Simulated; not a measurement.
# BeSe2, a composed functional: a self-consistent calculation at fixed positions

Program: an electronic-structure code (development build), plane waves with its own PAW datasets. The cell is a crystal's, with a point defect. It was generated, and needn't be a real material.

## Input

Lengths are in Å, energies in eV and positions fractional. Keys for the starting density, mixing and convergence are left out.

```yaml
crystal:
  lattice:
    - [-2.607067, 5.145888, 2.573996]
    - [2.537974, -0.002387, 2.509677]
    - [2.558476, 2.560092, -0.022888]
  atoms:
    - { symbol: Be, position: [0.478907, 0.488583, 0.01993] }
    - { symbol: Se, position: [0.124429, 0.366963, 0.245043] }
    - { symbol: Se, position: [0.621063, 0.859016, 0.243556] }
kpoints:
  mp_grid: { grid: [3, 6, 6], shift: [0.5, 0.0, 0.5] }
magnetization:
  spin_polarized: false
scf:
  occupations: { method: fermi_dirac }
  lower_state_search: "off"
hamiltonian:
  pseudopotentials: { kind: paw }
  xc: { exchange: { b88: 0.38, pbe: 0.62 }, correlation: pbe }
basis:
  ecutwfc: 420
```

## Result

- Free energy: -11039.6916 eV per cell, -3679.8972 eV per atom (its zero depends on the PAW datasets)
- Energy extrapolated to zero smearing: -11039.6375 eV per cell
- Valence electrons: 34
- k-points at the start of the run: 54
- Spin: not polarised

Electrons near each atom are the smooth valence density's integral over a sphere (radii in Å: Be 1.31, Se 1.40). The spheres may overlap, only waves up to 11 Å⁻¹ are summed, and the values aren't ionic charges.

| Atom | Electrons |
|---|---|
| Be 1 | 2.26 |
| Se 2 | 14.66 |
| Se 3 | 15.02 |

Long-wave Fourier components of the smooth valence density, as its integral over the cell times exp(-iG·r), in electrons:

| h k l | d, Å | Re | Im |
|---|---|---|---|
| 1 0 0 | 5.964 | -1.66 | -0.38 |
| 1 0 1 | 3.091 | -0.82 | 0.30 |
| 0 1 1 | 3.069 | -0.13 | 0.48 |
| 0 1 0 | 3.047 | -0.96 | 0.39 |
| 2 0 0 | 2.982 | 1.14 | -21.3 |
| 0 0 1 | 2.964 | 1.32 | -21.6 |
| 1 -1 0 | 2.932 | 1.84 | 21.4 |
| 1 1 1 | 2.929 | -2.15 | 21.2 |
| 2 0 1 | 2.567 | -19.0 | -1.20 |
| 1 -1 -1 | 2.565 | -19.0 | 1.96 |
| 1 1 0 | 2.537 | -18.8 | -1.65 |
| 1 0 -1 | 2.362 | -0.16 | -0.23 |
| 2 -1 0 | 2.350 | -0.28 | -0.08 |
| 2 1 1 | 2.336 | 0.54 | -0.66 |

This state isn't known to be the ground state.
